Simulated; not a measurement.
# Ho2S2, r2SCAN: a self-consistent calculation at fixed positions

Program: an electronic-structure code (development build), plane waves with its own PAW datasets. The cell is a known structure type with other elements put in, at an estimated volume. It was generated, and needn't be a real material.

## Input

Lengths are in Å, energies in eV and positions fractional. Keys for the starting density, mixing and convergence are left out.

```yaml
crystal:
  lattice:
    - [0.0, 2.798977, 2.798977]
    - [2.798977, 0.0, 2.798977]
    - [5.597954, 5.597954, 0.0]
  atoms:
    - { symbol: Ho, position: [0.0, 0.0, 0.0], spin: 4.0 }
    - { symbol: Ho, position: [0.0, 0.0, 0.5], spin: -4.0 }
    - { symbol: S, position: [0.5, 0.5, 0.25] }
    - { symbol: S, position: [0.5, 0.5, 0.75] }
kpoints:
  mp_grid: { grid: [6, 6, 3], shift: [0.0, 0.0, 0.0] }
magnetization:
  spin_polarized: true
scf:
  occupations: { method: fermi_dirac, width: 0.0356 }
hamiltonian:
  pseudopotentials: { kind: paw }
  xc: r2scan
basis:
  ecutwfc: 500
```

## Result

- Free energy: -24485.2463 eV per cell, -6121.3116 eV per atom (its zero depends on the PAW datasets)
- Energy extrapolated to zero smearing: -24485.2300 eV per cell
- Valence electrons: 54
- k-points at the start of the run: 56 (the crystal's symmetry wasn't imposed)
- Spin: collinear
- Total spin moment of the cell: about 0.0 μB

Electrons near each atom are the smooth valence density's integral over a sphere (radii in Å: Ho 1.40, S 1.32). The spheres may overlap, only waves up to 11 Å⁻¹ are summed, and the values aren't ionic charges. The spin moments are the program's own, from other spheres that don't overlap.

| Atom | Electrons | Spin moment, μB |
|---|---|---|
| Ho 1 | 18.93 | 3.43 |
| Ho 2 | 18.93 | -3.43 |
| S 3 | 5.51 | 0.00 |
| S 4 | 5.51 | 0.00 |

Long-wave Fourier components of the smooth valence density, as its integral over the cell times exp(-iG·r), in electrons:

| h k l | d, Å | Re | Im |
|---|---|---|---|
| 0 0 2 | 3.232 | 22.4 | 0.00 |
| 0 1 0 | 3.232 | 22.4 | 0.00 |
| 1 0 0 | 3.232 | 22.4 | 0.00 |
| 1 1 2 | 3.232 | 22.4 | 0.00 |
| 0 1 2 | 2.799 | 30.6 | 0.00 |
| 1 0 2 | 2.799 | 30.6 | 0.00 |
| 1 1 0 | 2.799 | 30.6 | 0.00 |
| 0 1 -2 | 1.979 | 20.1 | 0.00 |
| 1 0 -2 | 1.979 | 20.1 | 0.00 |
| 1 1 4 | 1.979 | 20.1 | 0.00 |
| 1 2 2 | 1.979 | 20.1 | 0.00 |
| 1 -1 0 | 1.979 | 20.1 | 0.00 |
| 2 1 2 | 1.979 | 20.1 | 0.00 |
| 0 1 4 | 1.688 | 14.6 | 0.00 |

This state isn't known to be the ground state. An open f shell has many self-consistent states, and a run often ends in a higher one.
